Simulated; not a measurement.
# PtF6Co, r2SCAN: a self-consistent calculation at fixed positions

Program: an electronic-structure code (development build), plane waves with its own PAW datasets. The cell is a known structure type with other elements put in, then strained and with its atoms displaced. It was generated, and needn't be a real material.

## Input

Lengths are in Å, energies in eV and positions fractional. Keys for the starting density, mixing and convergence are left out.

```yaml
crystal:
  lattice:
    - [2.540725, 4.362183, 0.023124]
    - [-2.485188, 4.330119, -0.024849]
    - [0.025864, -2.898355, 4.700252]
  atoms:
    - { symbol: Pt, position: [0.003758, 0.001044, 0.990779] }
    - { symbol: F, position: [0.226163, 0.627878, 0.715977] }
    - { symbol: F, position: [0.887908, 0.209264, 0.73612] }
    - { symbol: F, position: [0.650829, 0.874515, 0.748679] }
    - { symbol: F, position: [0.778784, 0.348069, 0.258903] }
    - { symbol: F, position: [0.149051, 0.757745, 0.263529] }
    - { symbol: F, position: [0.376758, 0.151405, 0.285799] }
    - { symbol: Co, position: [0.470816, 0.486305, 0.476989] }
kpoints:
  mp_grid: { grid: [4, 5, 4], shift: [0.0, 0.0, 0.5] }
magnetization:
  spin_polarized: true
scf:
  occupations: { method: fermi_dirac }
hamiltonian:
  pseudopotentials: { kind: paw }
  xc: r2scan
basis:
  ecutwfc: 500
```

## Result

- Free energy: -22522.8973 eV per cell, -2815.3622 eV per atom (its zero depends on the PAW datasets)
- Energy extrapolated to zero smearing: -22522.8950 eV per cell
- Valence electrons: 77
- k-points at the start of the run: 40
- Spin: collinear
- Total spin moment of the cell: about 3.0 μB

Electrons near each atom are the smooth valence density's integral over a sphere (radii in Å: Pt 1.40, F 0.96, Co 1.39). The spheres may overlap, only waves up to 11 Å⁻¹ are summed, and the values aren't ionic charges. The spin moments are the program's own, from other spheres that don't overlap.

| Atom | Electrons | Spin moment, μB |
|---|---|---|
| Pt 1 | 17.56 | 0.02 |
| F 2 | 6.78 | 0.04 |
| F 3 | 6.79 | 0.03 |
| F 4 | 6.76 | 0.01 |
| F 5 | 6.77 | 0.03 |
| F 6 | 6.77 | 0.04 |
| F 7 | 6.84 | 0.08 |
| Co 8 | 17.40 | 2.38 |

Long-wave Fourier components of the smooth valence density, as the integral over the cell of the density times exp(-iG·r), in electrons:

| h k l | d, Å | Re | Im |
|---|---|---|---|
| 0 0 1 | 4.699 | -4.62 | -1.27 |
| 1 0 0 | 4.197 | 1.90 | -3.20 |
| 1 1 -1 | 4.154 | 0.97 | -3.01 |
| 0 1 0 | 4.117 | 1.19 | -2.32 |
| 0 1 -1 | 3.715 | 32.2 | -2.63 |
| 1 1 0 | 3.698 | 31.2 | 5.59 |
| 1 0 -1 | 3.690 | 31.6 | -0.06 |
| 1 0 1 | 2.767 | 15.9 | 7.14 |
| 1 1 -2 | 2.738 | 15.5 | -0.22 |
| 0 1 1 | 2.710 | 15.7 | 4.79 |
| 2 1 -1 | 2.524 | 6.73 | 3.69 |
| 1 -1 0 | 2.513 | 7.25 | 3.02 |
| 1 2 -1 | 2.496 | 6.22 | 1.79 |
| 0 1 -2 | 2.380 | -5.81 | -0.13 |

This state isn't known to be the ground state.
